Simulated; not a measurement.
# K4TlP2, a composed functional: a self-consistent calculation at fixed positions

Program: an electronic-structure code (development build), plane waves with its own PAW datasets. The cell is a known structure type with other elements put in, then strained and with its atoms displaced. It was generated, and needn't be a real material.

## Input

Lengths are in Å, energies in eV and positions fractional. Keys for the starting density, mixing and convergence are left out.

```yaml
crystal:
  lattice:
    - [2.726074, 4.798818, -0.024528]
    - [-2.803086, 4.843281, -0.076315]
    - [0.107787, -3.306351, 9.189887]
  atoms:
    - { symbol: K, position: [0.392335, 0.385895, 0.161418] }
    - { symbol: K, position: [0.606514, 0.61801, 0.838258] }
    - { symbol: Tl, position: [0.002269, 0.002251, 0.000924] }
    - { symbol: P, position: [0.099379, 0.08394, 0.262072] }
    - { symbol: P, position: [0.923014, 0.909942, 0.745437] }
    - { symbol: K, position: [0.195008, 0.212246, 0.623212] }
    - { symbol: K, position: [0.799811, 0.779077, 0.371344] }
kpoints:
  mp_grid: { grid: [4, 4, 2], shift: [0.5, 0.0, 0.0] }
magnetization:
  spin_polarized: false
scf:
  occupations: { method: fermi_dirac }
  lower_state_search: "off"
hamiltonian:
  pseudopotentials: { kind: paw }
  xc: { exchange: { slater: 0.46, b88: 0.54 }, correlation: pbesol }
basis:
  ecutwfc: 420
```

## Result

- Free energy: -18841.4997 eV per cell, -2691.6428 eV per atom (its zero depends on the PAW datasets)
- Energy extrapolated to zero smearing: -18841.4445 eV per cell
- Valence electrons: 59
- k-points at the start of the run: 16
- Spin: not polarised

Electrons near each atom are the smooth valence density's integral over a sphere (radii in Å: K 1.40, Tl 1.40, P 1.39). The spheres may overlap, only waves up to 11 Å⁻¹ are summed, and the values aren't ionic charges.

| Atom | Electrons |
|---|---|
| K 1 | 7.85 |
| K 2 | 7.85 |
| Tl 3 | 11.54 |
| P 4 | 4.38 |
| P 5 | 4.42 |
| K 6 | 7.83 |
| K 7 | 7.83 |

Long-wave Fourier components of the smooth valence density, as its integral over the cell times exp(-iG·r), in electrons:

| h k l | d, Å | Re | Im |
|---|---|---|---|
| 0 0 1 | 9.154 | 8.64 | -0.26 |
| 1 1 -1 | 4.764 | 9.01 | -0.21 |
| 0 1 0 | 4.734 | 8.51 | 0.17 |
| 1 0 0 | 4.697 | 9.46 | -0.53 |
| 0 1 -1 | 4.592 | 3.95 | -0.08 |
| 0 0 2 | 4.577 | -3.43 | 0.21 |
| 1 1 0 | 4.519 | 3.47 | -0.94 |
| 1 0 -1 | 4.492 | 2.39 | -0.21 |
| 1 1 -2 | 3.983 | 0.23 | 0.05 |
| 1 0 1 | 3.924 | -0.65 | 0.27 |
| 0 1 1 | 3.902 | 0.42 | 0.27 |
| 0 1 -2 | 3.674 | 26.0 | -0.57 |
| 1 0 -2 | 3.589 | 25.0 | -0.10 |
| 1 1 1 | 3.587 | 25.5 | 0.66 |

This state isn't known to be the ground state.
